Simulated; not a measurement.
# N2KNi2, a composed functional: a self-consistent calculation at fixed positions

Program: an electronic-structure code (development build), plane waves with its own PAW datasets. The cell is a known structure type with other elements put in, at an estimated volume. It was generated, and needn't be a real material.

## Input

Lengths are in Å, energies in eV and positions fractional. Keys for the starting density, mixing and convergence are left out.

```yaml
crystal:
  lattice:
    - [0.0, 3.46116958, 0.0]
    - [3.46116958, 0.0, 0.0]
    - [1.73058479, 1.73058479, -5.8564161]
  atoms:
    - { symbol: "N", position: [0.36, 0.36, 0.28] }
    - { symbol: "N", position: [0.64, 0.64, 0.72] }
    - { symbol: K, position: [0.0, 0.0, 0.0] }
    - { symbol: Ni, position: [0.75, 0.25, 0.5] }
    - { symbol: Ni, position: [0.25, 0.75, 0.5] }
kpoints:
  mp_grid: { grid: [5, 5, 3], shift: [0.0, 0.0, 0.5] }
magnetization:
  spin_polarized: false
scf:
  occupations: { method: gaussian, width: 0.0202 }
  lower_state_search: "off"
hamiltonian:
  pseudopotentials: { kind: paw }
  xc: { exchange: r2scan, correlation: pbesol }
basis:
  ecutwfc: 500
```

## Result

- Free energy: -14014.3740 eV per cell, -2802.8748 eV per atom (its zero depends on the PAW datasets)
- Energy extrapolated to zero smearing: -14014.3726 eV per cell
- Valence electrons: 55
- k-points at the start of the run: 24
- Spin: not polarised

Electrons near each atom are the smooth valence density's integral over a sphere (radii in Å: N 1.02, K 1.40, Ni 1.38). The spheres may overlap, only waves up to 11 Å⁻¹ are summed, and the values aren't ionic charges.

| Atom | Electrons |
|---|---|
| N 1 | 4.57 |
| N 2 | 4.57 |
| K 3 | 7.86 |
| Ni 4 | 17.71 |
| Ni 5 | 17.71 |

Long-wave Fourier components of the smooth valence density, as its integral over the cell times exp(-iG·r), in electrons:

| h k l | d, Å | Re | Im |
|---|---|---|---|
| 0 0 1 | 5.856 | -27.3 | 0.00 |
| 0 1 0 | 3.319 | 0.81 | 0.00 |
| 0 1 1 | 3.319 | 0.81 | 0.00 |
| 1 0 0 | 3.319 | 0.81 | 0.00 |
| 1 0 1 | 3.319 | 0.81 | 0.00 |
| 0 0 2 | 2.928 | 25.5 | 0.00 |
| 0 1 2 | 2.590 | 9.39 | 0.00 |
| 0 1 -1 | 2.590 | 9.39 | 0.00 |
| 1 0 2 | 2.590 | 9.39 | 0.00 |
| 1 0 -1 | 2.590 | 9.39 | 0.00 |
| 1 1 1 | 2.447 | -14.8 | 0.00 |
| 1 -1 0 | 2.447 | -14.8 | 0.00 |
| 1 1 0 | 2.258 | 25.8 | 0.00 |
| 1 1 2 | 2.258 | 25.8 | 0.00 |

This state isn't known to be the ground state.
